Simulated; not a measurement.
# Os6Ge2, r2SCAN: a self-consistent calculation at fixed positions

Program: an electronic-structure code (development build), plane waves with its own PAW datasets. The cell is a known structure type with other elements put in, at an estimated volume. It was generated, and needn't be a real material.

## Input

Lengths are in Å, energies in eV and positions fractional. Keys for the starting density, mixing and convergence are left out.

```yaml
crystal:
  lattice:
    - [2.23178935, 3.86556786, 0.0]
    - [-2.23178935, 3.86556786, 0.0]
    - [0.0, 0.0, 7.92196726]
  atoms:
    - { symbol: Os, position: [0.0, 0.0, 0.25] }
    - { symbol: Os, position: [0.0, 0.0, 0.75] }
    - { symbol: Os, position: [0.3333, 0.3334, 0.58062] }
    - { symbol: Os, position: [0.6666, 0.6667, 0.08062] }
    - { symbol: Os, position: [0.3333, 0.3334, 0.91938] }
    - { symbol: Os, position: [0.6667, 0.6667, 0.41938] }
    - { symbol: Ge, position: [0.3333, 0.3334, 0.25] }
    - { symbol: Ge, position: [0.6666, 0.6667, 0.75] }
kpoints:
  mp_grid: { grid: [5, 5, 3], shift: [0.0, 0.0, 0.5] }
magnetization:
  spin_polarized: false
scf:
  occupations: { method: fermi_dirac }
  lower_state_search: "off"
hamiltonian:
  pseudopotentials: { kind: paw }
  xc: r2scan
basis:
  ecutwfc: 500
```

## Result

- Free energy: -76981.6539 eV per cell, -9622.7067 eV per atom (its zero depends on the PAW datasets)
- Energy extrapolated to zero smearing: -76981.4079 eV per cell
- Valence electrons: 124
- k-points at the start of the run: 38
- Spin: not polarised

Electrons near each atom are the smooth valence density's integral over a sphere (radii in Å: Os 1.40, Ge 1.40). The spheres may overlap, only waves up to 11 Å⁻¹ are summed, and the values aren't ionic charges.

| Atom | Electrons |
|---|---|
| Os 1 | 14.75 |
| Os 2 | 14.75 |
| Os 3 | 14.65 |
| Os 4 | 14.65 |
| Os 5 | 14.65 |
| Os 6 | 14.65 |
| Ge 7 | 13.30 |
| Ge 8 | 13.30 |

Long-wave Fourier components of the smooth valence density, as its integral over the cell times exp(-iG·r), in electrons:

| h k l | d, Å | Re | Im |
|---|---|---|---|
| 0 0 2 | 3.961 | -20.7 | 0.00 |
| 0 1 0 | 3.866 | -10.8 | 0.01 |
| 1 0 0 | 3.866 | -10.8 | -0.01 |
| 1 1 0 | 3.866 | -10.8 | 0.00 |
| 0 1 1 | 3.474 | -0.61 | 0.00 |
| 0 1 -1 | 3.474 | 0.61 | 0.00 |
| 1 0 1 | 3.474 | -0.61 | -0.01 |
| 1 0 -1 | 3.474 | 0.60 | 0.00 |
| 1 1 1 | 3.474 | 0.62 | 0.00 |
| 1 1 -1 | 3.474 | -0.61 | -0.01 |
| 0 1 2 | 2.767 | -16.1 | 0.00 |
| 0 1 -2 | 2.767 | -16.1 | 0.00 |
| 1 0 2 | 2.767 | -16.1 | 0.01 |
| 1 0 -2 | 2.767 | -16.1 | 0.00 |

This state isn't known to be the ground state.
